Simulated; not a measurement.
# Ba4Ge2Ga2Se2, BLYP: a self-consistent calculation at fixed positions

Program: an electronic-structure code (development build), plane waves with its own PAW datasets. The cell is a known structure type with other elements put in, at an estimated volume. It was generated, and needn't be a real material.

## Input

Lengths are in Å, energies in eV and positions fractional. Keys for the starting density, mixing and convergence are left out.

```yaml
crystal:
  lattice:
    - [7.562345, 0.0, 0.0]
    - [0.0, 4.391981, 0.0]
    - [-3.142562, 0.0, 9.194389]
  atoms:
    - { symbol: Ba, position: [0.7962, 0.25, 0.0384] }
    - { symbol: Ba, position: [0.2038, 0.75, 0.9616] }
    - { symbol: Ba, position: [0.8108, 0.25, 0.6173] }
    - { symbol: Ba, position: [0.1892, 0.75, 0.3827] }
    - { symbol: Ge, position: [0.3403, 0.25, 0.7034] }
    - { symbol: Ge, position: [0.6597, 0.75, 0.2966] }
    - { symbol: Ga, position: [0.4609, 0.25, 0.2464] }
    - { symbol: Ga, position: [0.5391, 0.75, 0.7536] }
    - { symbol: Se, position: [0.185, 0.25, 0.174] }
    - { symbol: Se, position: [0.815, 0.75, 0.826] }
kpoints:
  mp_grid: { grid: [3, 4, 2], shift: [0.5, 0.5, 0.0] }
magnetization:
  spin_polarized: false
scf:
  occupations: { method: fermi_dirac }
  lower_state_search: "off"
hamiltonian:
  pseudopotentials: { kind: paw }
  xc: blyp
basis:
  ecutwfc: 420
```

## Result

- Free energy: -51033.5804 eV per cell, -5103.3580 eV per atom (its zero depends on the PAW datasets)
- Energy extrapolated to zero smearing: -51033.5130 eV per cell
- Valence electrons: 126
- k-points at the start of the run: 8
- Spin: not polarised

Electrons near each atom are the smooth valence density's integral over a sphere (radii in Å: Ba 1.40, Ge 1.40, Ga 1.40, Se 1.40). The spheres may overlap, only waves up to 11 Å⁻¹ are summed, and the values aren't ionic charges.

| Atom | Electrons |
|---|---|
| Ba 1 | 7.48 |
| Ba 2 | 7.48 |
| Ba 3 | 7.41 |
| Ba 4 | 7.41 |
| Ge 5 | 12.82 |
| Ge 6 | 12.82 |
| Ga 7 | 12.67 |
| Ga 8 | 12.67 |
| Se 9 | 15.74 |
| Se 10 | 15.74 |

Long-wave Fourier components of the smooth valence density, as its integral over the cell times exp(-iG·r), in electrons:

| h k l | d, Å | Re | Im |
|---|---|---|---|
| 0 0 1 | 9.194 | 10.9 | 0.00 |
| 1 0 0 | 7.156 | -15.2 | 0.00 |
| 1 0 -1 | 6.816 | 24.0 | 0.00 |
| 1 0 1 | 4.927 | -4.83 | 0.00 |
| 1 0 -2 | 4.604 | 43.9 | 0.00 |
| 0 0 2 | 4.597 | -45.1 | 0.00 |
| 0 1 1 | 3.963 | -17.4 | 0.00 |
| 0 1 -1 | 3.963 | 17.4 | 0.00 |
| 2 0 -1 | 3.772 | 21.5 | 0.00 |
| 1 1 0 | 3.743 | -28.0 | 0.00 |
| 1 -1 0 | 3.743 | 28.0 | 0.00 |
| 1 1 -1 | 3.692 | -4.23 | 0.00 |
| 1 -1 -1 | 3.692 | 4.23 | 0.00 |
| 2 0 0 | 3.578 | -22.2 | 0.00 |

This state isn't known to be the ground state.
